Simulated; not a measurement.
# Sn2AlSr3, PBE: a self-consistent calculation at fixed positions

Program: an electronic-structure code (development build), plane waves with its own PAW datasets. The cell is a crystal's, with a point defect. It was generated, and needn't be a real material.

## Input

Lengths are in Å, energies in eV and positions fractional. Keys for the starting density, mixing and convergence are left out.

```yaml
crystal:
  lattice:
    - [0.049919, 0.061737, 4.788758]
    - [4.246393, -0.077871, 0.045083]
    - [1.925622, 9.429707, -2.248246]
  atoms:
    - { symbol: Sn, position: [0.344672, 0.643061, 0.719473] }
    - { symbol: Sn, position: [0.639651, 0.372129, 0.283816] }
    - { symbol: Al, position: [0.439129, 0.079581, 0.871841] }
    - { symbol: Sr, position: [0.993993, 0.50612, 0.019379] }
    - { symbol: Sr, position: [0.175253, 0.810248, 0.365905] }
    - { symbol: Sr, position: [0.833027, 0.18939, 0.636056] }
kpoints:
  mp_grid: { grid: [4, 4, 2], shift: [0.5, 0.5, 0.5] }
magnetization:
  spin_polarized: false
scf:
  occupations: { method: fermi_dirac }
  lower_state_search: "off"
hamiltonian:
  pseudopotentials: { kind: paw }
  xc: pbe
basis:
  ecutwfc: 420
```

## Result

- Free energy: -23220.5908 eV per cell, -3870.0985 eV per atom (its zero depends on the PAW datasets)
- Energy extrapolated to zero smearing: -23220.5349 eV per cell
- Valence electrons: 61
- k-points at the start of the run: 16
- Spin: not polarised

Electrons near each atom are the smooth valence density's integral over a sphere (radii in Å: Sn 1.40, Al 1.40, Sr 1.40). The spheres may overlap, only waves up to 11 Å⁻¹ are summed, and the values aren't ionic charges.

| Atom | Electrons |
|---|---|
| Sn 1 | 12.50 |
| Sn 2 | 12.30 |
| Al 3 | 2.08 |
| Sr 4 | 8.02 |
| Sr 5 | 8.07 |
| Sr 6 | 8.09 |

Long-wave Fourier components of the smooth valence density, as its integral over the cell times exp(-iG·r), in electrons:

| h k l | d, Å | Re | Im |
|---|---|---|---|
| 0 0 1 | 9.492 | -6.47 | 0.90 |
| 0 0 2 | 4.746 | -15.5 | 0.41 |
| 1 0 0 | 4.671 | -1.29 | -1.08 |
| 1 0 -1 | 4.613 | -4.46 | 0.71 |
| 0 1 0 | 4.174 | -14.2 | 0.19 |
| 0 1 1 | 4.109 | -11.7 | 2.15 |
| 1 0 1 | 3.867 | 11.8 | -0.35 |
| 1 0 -2 | 3.770 | 11.2 | 3.87 |
| 0 1 -1 | 3.586 | 0.71 | -2.13 |
| 0 1 2 | 3.466 | 1.41 | 1.30 |
| 1 1 0 | 3.210 | 21.5 | -0.13 |
| 0 0 3 | 3.164 | 22.1 | -1.85 |
| 1 -1 -1 | 3.142 | 21.2 | 0.65 |
| 1 1 -1 | 3.050 | -14.1 | -0.15 |

This state isn't known to be the ground state.
